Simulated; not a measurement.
# S4Sr2, a composed functional: a self-consistent calculation at fixed positions

Program: an electronic-structure code (development build), plane waves with its own PAW datasets. The cell is strained, with displaced atoms. It was generated, and needn't be a real material.

## Input

Lengths are in Å, energies in eV and positions fractional. Keys for the starting density, mixing and convergence are left out.

```yaml
crystal:
  lattice:
    - [-2.968854, 2.885344, 3.548019]
    - [3.012237, -3.018299, 3.689141]
    - [3.009639, 3.059084, -3.654422]
  atoms:
    - { symbol: S, position: [0.62895, 0.131554, 0.727412] }
    - { symbol: S, position: [0.1214, 0.386819, 0.526046] }
    - { symbol: S, position: [0.405867, 0.900108, 0.262612] }
    - { symbol: S, position: [0.898747, 0.632273, 0.518563] }
    - { symbol: Sr, position: [0.229679, 0.241249, 0.979038] }
    - { symbol: Sr, position: [0.761579, 0.782759, 0.017235] }
kpoints:
  mp_grid: { grid: [4, 4, 4], shift: [0.0, 0.0, 0.5] }
magnetization:
  spin_polarized: false
scf:
  occupations: { method: cold, width: 0.039 }
  lower_state_search: "off"
hamiltonian:
  pseudopotentials: { kind: paw }
  xc: { exchange: pbe, correlation: pbe }
basis:
  ecutwfc: 420
```

## Result

- Free energy: -10704.1902 eV per cell, -1784.0317 eV per atom (its zero depends on the PAW datasets)
- Energy extrapolated to zero smearing: -10704.1902 eV per cell
- Valence electrons: 44
- k-points at the start of the run: 32
- Spin: not polarised

Electrons near each atom are the smooth valence density's integral over a sphere (radii in Å: S 1.32, Sr 1.40). The spheres may overlap, only waves up to 11 Å⁻¹ are summed, and the values aren't ionic charges.

| Atom | Electrons |
|---|---|
| S 1 | 5.61 |
| S 2 | 5.62 |
| S 3 | 5.61 |
| S 4 | 5.60 |
| Sr 5 | 8.13 |
| Sr 6 | 8.12 |

Long-wave Fourier components of the smooth valence density, as the integral over the cell of the density times exp(-iG·r), in electrons:

| h k l | d, Å | Re | Im |
|---|---|---|---|
| 0 1 -1 | 4.675 | -0.18 | 1.32 |
| 0 1 0 | 4.655 | 2.01 | -0.40 |
| 1 0 -1 | 4.600 | -0.78 | -1.41 |
| 1 0 0 | 4.511 | 1.38 | 0.34 |
| 0 0 1 | 4.259 | 4.07 | 1.26 |
| 1 -1 0 | 4.200 | 4.09 | 1.39 |
| 1 1 -1 | 3.617 | 2.16 | -0.84 |
| 1 -1 -1 | 3.011 | 10.2 | 0.90 |
| 1 -1 1 | 2.970 | 10.1 | 1.02 |
| 0 2 -1 | 2.788 | -12.6 | 2.36 |
| 1 1 -2 | 2.781 | -13.0 | -0.01 |
| 1 1 0 | 2.733 | -12.8 | 1.03 |
| 2 0 -1 | 2.695 | -12.8 | 0.68 |
| 0 1 -2 | 2.535 | -5.68 | -0.06 |

This state isn't known to be the ground state.
